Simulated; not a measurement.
# Ga4Cs4, PBE: a self-consistent calculation at fixed positions

Program: an electronic-structure code (development build), plane waves with its own PAW datasets. The cell is disordered. It was generated, and needn't be a real material.

## Input

Lengths are in Å, energies in eV and positions fractional. Keys for the starting density, mixing and convergence are left out.

```yaml
crystal:
  lattice:
    - [6.445012, -0.462218, 0.975307]
    - [0.267677, 7.227224, 0.537376]
    - [0.059078, 0.041084, 7.589808]
  atoms:
    - { symbol: Ga, position: [0.438414, 0.284392, 0.178559] }
    - { symbol: Ga, position: [0.087676, 0.111796, 0.760096] }
    - { symbol: Ga, position: [0.729249, 0.541127, 0.167215] }
    - { symbol: Ga, position: [0.091998, 0.545817, 0.268882] }
    - { symbol: Cs, position: [0.413601, 0.833804, 0.396302] }
    - { symbol: Cs, position: [0.856961, 0.525937, 0.708401] }
    - { symbol: Cs, position: [0.947967, 0.116758, 0.212221] }
    - { symbol: Cs, position: [0.567656, 0.004941, 0.850344] }
kpoints:
  mp_grid: { grid: [3, 3, 3], shift: [0.0, 0.5, 0.0] }
magnetization:
  spin_polarized: false
scf:
  occupations: { method: fermi_dirac }
  lower_state_search: "off"
hamiltonian:
  pseudopotentials: { kind: paw }
  xc: pbe
basis:
  ecutwfc: 420
```

## Result

- Free energy: -37812.2121 eV per cell, -4726.5265 eV per atom (its zero depends on the PAW datasets)
- Energy extrapolated to zero smearing: -37812.0685 eV per cell
- Valence electrons: 88
- k-points at the start of the run: 14
- Spin: not polarised

Electrons near each atom are the smooth valence density's integral over a sphere (radii in Å: Ga 1.40, Cs 1.40). The spheres may overlap, only waves up to 11 Å⁻¹ are summed, and the values aren't ionic charges.

| Atom | Electrons |
|---|---|
| Ga 1 | 11.79 |
| Ga 2 | 11.67 |
| Ga 3 | 11.86 |
| Ga 4 | 11.78 |
| Cs 5 | 6.71 |
| Cs 6 | 6.69 |
| Cs 7 | 6.70 |
| Cs 8 | 6.70 |

Long-wave Fourier components of the smooth valence density, as its integral over the cell times exp(-iG·r), in electrons:

| h k l | d, Å | Re | Im |
|---|---|---|---|
| 0 0 1 | 7.470 | 9.06 | -20.1 |
| 0 1 0 | 7.224 | -7.66 | -10.8 |
| 1 0 0 | 6.450 | 6.30 | 1.33 |
| 0 1 1 | 5.427 | 0.53 | 14.5 |
| 1 0 1 | 5.318 | -5.44 | 15.2 |
| 0 1 -1 | 4.987 | -2.59 | -33.3 |
| 1 -1 0 | 4.900 | 0.79 | -9.83 |
| 1 1 0 | 4.727 | -10.9 | -11.0 |
| 1 0 -1 | 4.538 | -4.20 | -0.98 |
| 1 1 1 | 4.346 | 13.9 | 4.59 |
| 1 -1 1 | 4.222 | 1.71 | -1.63 |
| 1 -1 -1 | 3.983 | 15.1 | -13.4 |
| 0 0 2 | 3.735 | -38.7 | -8.69 |
| 1 1 -1 | 3.717 | -15.5 | 0.27 |

This state isn't known to be the ground state.
